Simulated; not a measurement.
# Cd2Sb4Ba2, r2SCAN: a self-consistent calculation at fixed positions

Program: an electronic-structure code (development build), plane waves with its own PAW datasets. The cell is a known structure type with other elements put in, at an estimated volume. It was generated, and needn't be a real material.

## Input

Lengths are in Å, energies in eV and positions fractional. Keys for the starting density, mixing and convergence are left out.

```yaml
crystal:
  lattice:
    - [0.0, 4.684865, 0.0]
    - [4.684865, 0.0, 0.0]
    - [2.342432, 2.342432, -12.58605]
  atoms:
    - { symbol: Cd, position: [0.75, 0.25, 0.5] }
    - { symbol: Cd, position: [0.25, 0.75, 0.5] }
    - { symbol: Sb, position: [0.5, 0.0, 0.0] }
    - { symbol: Sb, position: [0.0, 0.5, 0.0] }
    - { symbol: Sb, position: [0.3179, 0.3179, 0.3642] }
    - { symbol: Sb, position: [0.6821, 0.6821, 0.6358] }
    - { symbol: Ba, position: [0.1123, 0.1123, 0.7754] }
    - { symbol: Ba, position: [0.8877, 0.8877, 0.2246] }
kpoints:
  mp_grid: { grid: [4, 4, 2], shift: [0.5, 0.5, 0.5] }
magnetization:
  spin_polarized: false
scf:
  occupations: { method: fermi_dirac }
  lower_state_search: "off"
hamiltonian:
  pseudopotentials: { kind: paw }
  xc: r2scan
basis:
  ecutwfc: 500
```

## Result

- Free energy: -54467.7361 eV per cell, -6808.4670 eV per atom (its zero depends on the PAW datasets)
- Energy extrapolated to zero smearing: -54467.7177 eV per cell
- Valence electrons: 120
- k-points at the start of the run: 10
- Spin: not polarised

Electrons near each atom are the smooth valence density's integral over a sphere (radii in Å: Cd 1.40, Sb 1.40, Ba 1.40). The spheres may overlap, only waves up to 11 Å⁻¹ are summed, and the values aren't ionic charges.

| Atom | Electrons |
|---|---|
| Cd 1 | 18.73 |
| Cd 2 | 18.73 |
| Sb 3 | 12.98 |
| Sb 4 | 12.98 |
| Sb 5 | 13.20 |
| Sb 6 | 13.20 |
| Ba 7 | 7.32 |
| Ba 8 | 7.32 |

Long-wave Fourier components of the smooth valence density, as the integral over the cell of the density times exp(-iG·r), in electrons:

| h k l | d, Å | Re | Im |
|---|---|---|---|
| 0 0 1 | 12.586 | -26.0 | 0.00 |
| 0 0 2 | 6.293 | 44.5 | 0.00 |
| 0 1 0 | 4.606 | -0.80 | 0.00 |
| 0 1 1 | 4.606 | -0.80 | 0.00 |
| 1 0 0 | 4.606 | -0.80 | 0.00 |
| 1 0 1 | 4.606 | -0.80 | 0.00 |
| 0 0 3 | 4.195 | 3.78 | 0.00 |
| 0 1 2 | 4.090 | 15.8 | 0.00 |
| 0 1 -1 | 4.090 | 15.8 | 0.00 |
| 1 0 2 | 4.090 | 15.8 | 0.00 |
| 1 0 -1 | 4.090 | 15.8 | 0.00 |
| 0 1 3 | 3.430 | -24.5 | 0.00 |
| 0 1 -2 | 3.430 | -24.5 | 0.00 |
| 1 0 3 | 3.430 | -24.5 | 0.00 |

This state isn't known to be the ground state.
